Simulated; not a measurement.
# Cu2Tb2Si2, PBE: a self-consistent calculation at fixed positions

Program: an electronic-structure code (development build), plane waves with its own PAW datasets. The cell is a known structure type with other elements put in, at an estimated volume. It was generated, and needn't be a real material.

## Input

Lengths are in Å, energies in eV and positions fractional. Keys for the starting density, mixing and convergence are left out.

```yaml
crystal:
  lattice:
    - [4.148413, 0.0, 0.0]
    - [-2.074207, 3.592634, 0.0]
    - [0.0, 0.0, 7.450538]
  atoms:
    - { symbol: Cu, position: [0.3333, 0.6667, 0.25] }
    - { symbol: Cu, position: [0.6666, 0.3333, 0.75] }
    - { symbol: Tb, position: [0.0, 0.0, 0.0] }
    - { symbol: Tb, position: [0.0, 0.0, 0.5] }
    - { symbol: Si, position: [0.3333, 0.6667, 0.75] }
    - { symbol: Si, position: [0.6666, 0.3333, 0.25] }
kpoints:
  mp_grid: { grid: [5, 5, 3], shift: [0.0, 0.0, 0.0] }
magnetization:
  spin_polarized: false
scf:
  occupations: { method: fermi_dirac }
  lower_state_search: "off"
hamiltonian:
  pseudopotentials: { kind: paw }
  xc: pbe
basis:
  ecutwfc: 420
```

## Result

- Free energy: -34402.8700 eV per cell, -5733.8117 eV per atom (its zero depends on the PAW datasets)
- Energy extrapolated to zero smearing: -34402.0537 eV per cell
- Valence electrons: 84
- k-points at the start of the run: 18
- Spin: not polarised

Electrons near each atom are the smooth valence density's integral over a sphere (radii in Å: Cu 1.40, Tb 1.40, Si 1.40). The spheres may overlap, only waves up to 11 Å⁻¹ are summed, and the values aren't ionic charges.

| Atom | Electrons |
|---|---|
| Cu 1 | 18.78 |
| Cu 2 | 18.78 |
| Tb 3 | 16.93 |
| Tb 4 | 16.93 |
| Si 5 | 3.45 |
| Si 6 | 3.45 |

Long-wave Fourier components of the smooth valence density, as its integral over the cell times exp(-iG·r), in electrons:

| h k l | d, Å | Re | Im |
|---|---|---|---|
| 0 0 2 | 3.725 | -8.35 | 0.00 |
| 0 1 0 | 3.593 | 8.96 | 0.00 |
| 1 0 0 | 3.593 | 8.95 | -0.01 |
| 1 -1 0 | 3.593 | 8.95 | -0.01 |
| 0 1 1 | 3.236 | 23.7 | 0.00 |
| 0 1 -1 | 3.236 | -23.7 | 0.00 |
| 1 0 1 | 3.236 | -23.7 | -0.01 |
| 1 0 -1 | 3.236 | 23.7 | 0.01 |
| 1 -1 1 | 3.236 | 23.7 | 0.01 |
| 1 -1 -1 | 3.236 | -23.7 | -0.01 |
| 0 1 2 | 2.586 | 34.6 | 0.00 |
| 0 1 -2 | 2.586 | 34.6 | 0.00 |
| 1 0 2 | 2.586 | 34.6 | 0.00 |
| 1 0 -2 | 2.586 | 34.6 | 0.00 |

This state isn't known to be the ground state.
